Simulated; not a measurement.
# FeO3Ru, r2SCAN +U: a self-consistent calculation at fixed positions

Program: an electronic-structure code (development build), plane waves with its own PAW datasets. The cell is a known structure type with other elements put in, then strained and with its atoms displaced. It was generated, and needn't be a real material.

## Input

Lengths are in Å, energies in eV and positions fractional. Keys for the starting density, mixing and convergence are left out.

```yaml
crystal:
  lattice:
    - [3.478269, -0.015751, 0.080202]
    - [-0.015751, 3.502701, 0.00351]
    - [0.080202, 0.00351, 3.37557]
  atoms:
    - { symbol: Fe, position: [0.489228, 0.463206, 0.496366], spin: 4.0 }
    - { symbol: O, position: [0.529987, 0.527941, 0.989424] }
    - { symbol: O, position: [0.013056, 0.476831, 0.481191] }
    - { symbol: O, position: [0.484488, 0.010511, 0.495915] }
    - { symbol: Ru, position: [0.02027, 0.005975, 0.991872], spin: -2.0 }
kpoints:
  mp_grid: { grid: [5, 5, 5], shift: [0.5, 0.0, 0.5] }
magnetization:
  spin_polarized: true
scf:
  occupations: { method: fermi_dirac }
hamiltonian:
  pseudopotentials: { kind: paw }
  xc: r2scan
  hubbard:
    projectors: all-electron-ortho-atomic
    sites:
      - { species: Fe, l: d, u_eff: 4.47 }
      - { species: Ru, l: d, u_eff: 3.35 }
basis:
  ecutwfc: 500
```

## Result

- Free energy: -12069.8770 eV per cell, -2413.9754 eV per atom (its zero depends on the PAW datasets)
- Energy extrapolated to zero smearing: -12069.8620 eV per cell
- Valence electrons: 50
- k-points at the start of the run: 63
- Spin: collinear
- Total spin moment of the cell: about -2.0 μB

Electrons near each atom are the smooth valence density's integral over a sphere (radii in Å: Fe 1.40, O 0.95, Ru 1.40). The spheres may overlap, only waves up to 11 Å⁻¹ are summed, and the values aren't ionic charges. The spin moments are the program's own, from other spheres that don't overlap.

| Atom | Electrons | Spin moment, μB |
|---|---|---|
| Fe 1 | 19.80 | 1.59 |
| O 2 | 6.00 | -0.12 |
| O 3 | 5.99 | -0.17 |
| O 4 | 6.02 | -0.05 |
| Ru 5 | 14.63 | -2.93 |

Long-wave Fourier components of the smooth valence density, as its integral over the cell times exp(-iG·r), in electrons:

| h k l | d, Å | Re | Im |
|---|---|---|---|
| 0 1 0 | 3.503 | -5.76 | -3.38 |
| 1 0 0 | 3.475 | -6.17 | -2.14 |
| 0 0 1 | 3.373 | -6.22 | -0.11 |
| 1 0 1 | 2.479 | 13.8 | 1.12 |
| 1 -1 0 | 2.478 | 14.0 | -2.16 |
| 1 1 0 | 2.456 | 13.1 | -0.10 |
| 0 1 1 | 2.432 | 13.3 | 4.17 |
| 0 1 -1 | 2.427 | 13.7 | 2.76 |
| 1 0 -1 | 2.366 | 13.3 | 1.10 |
| 1 -1 1 | 2.028 | 6.91 | 1.40 |
| 1 1 1 | 2.019 | 7.15 | -3.58 |
| 1 -1 -1 | 1.968 | 6.43 | -0.12 |
| 1 1 -1 | 1.953 | 6.29 | -4.89 |
| 0 2 0 | 1.751 | 18.7 | 2.40 |

A later search on this cell and these settings reached a state 1.9 meV per atom lower, so the state above isn't the ground state.
